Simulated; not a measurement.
# Cu2PtSnS4, LDA: a self-consistent calculation at fixed positions

Program: an electronic-structure code (development build), plane waves with its own PAW datasets. The cell is a known structure type with other elements put in, then strained and with its atoms displaced. It was generated, and needn't be a real material.

## Input

Lengths are in Å, energies in eV and positions fractional. Keys for the starting density, mixing and convergence are left out.

```yaml
crystal:
  lattice:
    - [-0.006645, 5.431566, -0.019198]
    - [5.406383, -0.006645, -0.024225]
    - [2.724052, 2.731625, -5.44707]
  atoms:
    - { symbol: Cu, position: [0.996692, 0.051448, 0.975979], spin: 1, spin_axis: [0.74989, -0.64447, 0.14938] }
    - { symbol: Cu, position: [0.79458, 0.224651, 0.477378], spin: 1, spin_axis: [-0.91914, 0.01172, 0.39376] }
    - { symbol: Pt, position: [0.239302, 0.794637, 0.498656] }
    - { symbol: Sn, position: [0.463294, 0.513233, 0.058397] }
    - { symbol: S, position: [0.394451, 0.887178, 0.698363] }
    - { symbol: S, position: [0.123068, 0.101798, 0.279145] }
    - { symbol: S, position: [0.861995, 0.405747, 0.727991] }
    - { symbol: S, position: [0.62858, 0.636494, 0.215749] }
kpoints:
  mp_grid: { grid: [4, 4, 4], shift: [0.5, 0.5, 0.5] }
magnetization:
  noncollinear: true
  spin_orbit: false
scf:
  occupations: { method: fermi_dirac }
hamiltonian:
  pseudopotentials: { kind: paw }
  xc: lda
basis:
  ecutwfc: 420
```

## Result

- Free energy: -34711.2481 eV per cell, -4338.9060 eV per atom (its zero depends on the PAW datasets)
- Energy extrapolated to zero smearing: -34711.1711 eV per cell
- Valence electrons: 94
- k-points at the start of the run: 32
- Spin: spinor wavefunctions, with every site's spin moment under 0.01 μB

Electrons near each atom are the smooth valence density's integral over a sphere (radii in Å: Cu 1.40, Pt 1.40, Sn 1.40, S 1.32). The spheres may overlap, only waves up to 11 Å⁻¹ are summed, and the values aren't ionic charges.

| Atom | Electrons |
|---|---|
| Cu 1 | 18.39 |
| Cu 2 | 18.84 |
| Pt 3 | 17.63 |
| Sn 4 | 12.88 |
| S 5 | 5.72 |
| S 6 | 6.11 |
| S 7 | 5.35 |
| S 8 | 5.86 |

Long-wave Fourier components of the smooth valence density, as its integral over the cell times exp(-iG·r), in electrons:

| h k l | d, Å | Re | Im |
|---|---|---|---|
| 0 0 1 | 5.425 | -6.52 | -4.09 |
| 1 0 1 | 4.871 | 1.29 | 3.27 |
| 0 1 1 | 4.856 | -3.52 | 3.49 |
| 1 0 0 | 4.843 | 11.5 | 0.37 |
| 0 1 0 | 4.822 | 12.2 | -6.09 |
| 1 -1 0 | 3.837 | -2.29 | 9.61 |
| 1 1 1 | 3.827 | -3.55 | -1.99 |
| 1 1 2 | 3.144 | 45.5 | 6.23 |
| 1 -1 -1 | 3.134 | 44.9 | 14.6 |
| 1 -1 1 | 3.130 | 47.9 | -4.32 |
| 1 1 0 | 3.111 | 47.3 | -18.3 |
| 1 0 2 | 3.020 | 8.60 | 13.9 |
| 0 1 2 | 3.019 | 20.3 | 3.55 |
| 1 0 -1 | 3.001 | 1.19 | -7.69 |

This state isn't known to be the ground state.
